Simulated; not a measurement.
# Se4SnCdCu2, LDA +U: a self-consistent calculation at fixed positions

Program: an electronic-structure code (development build), plane waves with its own PAW datasets. The cell is strained, with displaced atoms. It was generated, and needn't be a real material.

## Input

Lengths are in Å, energies in eV and positions fractional. Keys for the starting density, mixing and convergence are left out.

```yaml
crystal:
  lattice:
    - [0.084787, 5.578017, 0.053514]
    - [5.837652, 0.084787, -0.074002]
    - [3.03355, 2.779097, -5.702647]
  atoms:
    - { symbol: Se, position: [0.404277, 0.406059, 0.715908] }
    - { symbol: Se, position: [0.599503, 0.122596, 0.275319] }
    - { symbol: Se, position: [0.870673, 0.861017, 0.72828] }
    - { symbol: Se, position: [0.117135, 0.603085, 0.278049] }
    - { symbol: Sn, position: [0.513564, 0.4975, 0.986716] }
    - { symbol: Cd, position: [0.994521, 0.998674, 0.00038] }
    - { symbol: Cu, position: [0.743608, 0.252952, 0.503332] }
    - { symbol: Cu, position: [0.258955, 0.749698, 0.502271] }
kpoints:
  mp_grid: { grid: [4, 4, 3], shift: [0.0, 0.0, 0.5] }
magnetization:
  spin_polarized: true
scf:
  occupations: { method: fermi_dirac }
hamiltonian:
  pseudopotentials: { kind: paw }
  xc: lda
  hubbard:
    projectors: all-electron-ortho-atomic
    sites:
      - { species: Cu, l: d, u_eff: 6.35 }
      - { species: Se, l: p, u_eff: 0.0 }
    v: [{ species: [Cu, Se], l: [d, p], v: 1.57, r_cut: 2.712 }]
basis:
  ecutwfc: 420
```

## Result

- Free energy: -48643.2280 eV per cell, -6080.4035 eV per atom (its zero depends on the PAW datasets)
- Energy extrapolated to zero smearing: -48643.2275 eV per cell
- Valence electrons: 136
- k-points at the start of the run: 26
- Spin: collinear, with every site's spin moment under 0.01 μB

Electrons near each atom are the smooth valence density's integral over a sphere (radii in Å: Se 1.40, Sn 1.40, Cd 1.40, Cu 1.40). The spheres may overlap, only waves up to 11 Å⁻¹ are summed, and the values aren't ionic charges.

| Atom | Electrons |
|---|---|
| Se 1 | 15.22 |
| Se 2 | 15.19 |
| Se 3 | 15.21 |
| Se 4 | 15.10 |
| Sn 5 | 12.48 |
| Cd 6 | 18.76 |
| Cu 7 | 18.72 |
| Cu 8 | 18.80 |

Long-wave Fourier components of the smooth valence density, as its integral over the cell times exp(-iG·r), in electrons:

| h k l | d, Å | Re | Im |
|---|---|---|---|
| 0 0 1 | 5.690 | -15.5 | 1.45 |
| 0 1 1 | 5.247 | 3.80 | -2.13 |
| 0 1 0 | 5.138 | 1.89 | 1.60 |
| 1 0 0 | 5.046 | 1.49 | 2.55 |
| 1 0 1 | 4.969 | 5.14 | 0.41 |
| 1 1 1 | 4.093 | -6.29 | 1.15 |
| 1 -1 0 | 3.972 | -6.81 | -1.93 |
| 1 1 2 | 3.329 | 54.9 | -45.4 |
| 1 1 0 | 3.317 | 52.3 | 44.5 |
| 1 -1 -1 | 3.306 | 53.1 | -45.8 |
| 0 1 2 | 3.219 | 7.30 | -1.66 |
| 1 -1 1 | 3.210 | 52.3 | 44.3 |
| 1 0 -1 | 3.165 | 10.9 | 3.08 |
| 0 1 -1 | 3.143 | 10.5 | 2.05 |

This state isn't known to be the ground state.
